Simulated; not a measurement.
# AuNd, PBE: a self-consistent calculation at fixed positions

Program: an electronic-structure code (development build), plane waves with its own PAW datasets. The cell is a known structure type with other elements put in, at an estimated volume. It was generated, and needn't be a real material.

## Input

Lengths are in Å, energies in eV and positions fractional. Keys for the starting density, mixing and convergence are left out.

```yaml
crystal:
  lattice:
    - [3.806284, 0.0, 0.0]
    - [0.0, 3.806284, 0.0]
    - [0.0, 0.0, 3.806284]
  atoms:
    - { symbol: Au, position: [0.0, 0.0, 0.0] }
    - { symbol: Nd, position: [0.5, 0.5, 0.5] }
kpoints:
  mp_grid: { grid: [5, 5, 5], shift: [0.0, 0.0, 0.0] }
magnetization:
  spin_polarized: false
scf:
  occupations: { method: fermi_dirac, width: 0.0134 }
  lower_state_search: "off"
hamiltonian:
  pseudopotentials: { kind: paw }
  xc: pbe
basis:
  ecutwfc: 420
```

## Result

- Free energy: -20479.7089 eV per cell, -10239.8545 eV per atom (its zero depends on the PAW datasets)
- Energy extrapolated to zero smearing: -20479.6947 eV per cell
- Valence electrons: 33
- k-points at the start of the run: 10
- Spin: not polarised

Electrons near each atom are the smooth valence density's integral over a sphere (radii in Å: Au 1.40, Nd 1.40). The spheres may overlap, only waves up to 11 Å⁻¹ are summed, and the values aren't ionic charges.

| Atom | Electrons |
|---|---|
| Au 1 | 17.79 |
| Nd 2 | 11.45 |

Long-wave Fourier components of the smooth valence density, as its integral over the cell times exp(-iG·r), in electrons:

| h k l | d, Å | Re | Im |
|---|---|---|---|
| 0 0 1 | 3.806 | 5.61 | 0.00 |
| 0 1 0 | 3.806 | 5.61 | 0.00 |
| 1 0 0 | 3.806 | 5.61 | 0.00 |
| 0 1 1 | 2.691 | 16.2 | 0.00 |
| 0 1 -1 | 2.691 | 16.2 | 0.00 |
| 1 0 1 | 2.691 | 16.2 | 0.00 |
| 1 0 -1 | 2.691 | 16.2 | 0.00 |
| 1 1 0 | 2.691 | 16.2 | 0.00 |
| 1 -1 0 | 2.691 | 16.2 | 0.00 |
| 1 1 1 | 2.198 | 4.01 | 0.00 |
| 1 1 -1 | 2.198 | 4.01 | 0.00 |
| 1 -1 1 | 2.198 | 4.01 | 0.00 |
| 1 -1 -1 | 2.198 | 4.01 | 0.00 |
| 0 0 2 | 1.903 | 9.19 | 0.00 |

A later search on this cell and these settings reached a state 5.8 meV per atom lower, so the state above isn't the ground state.
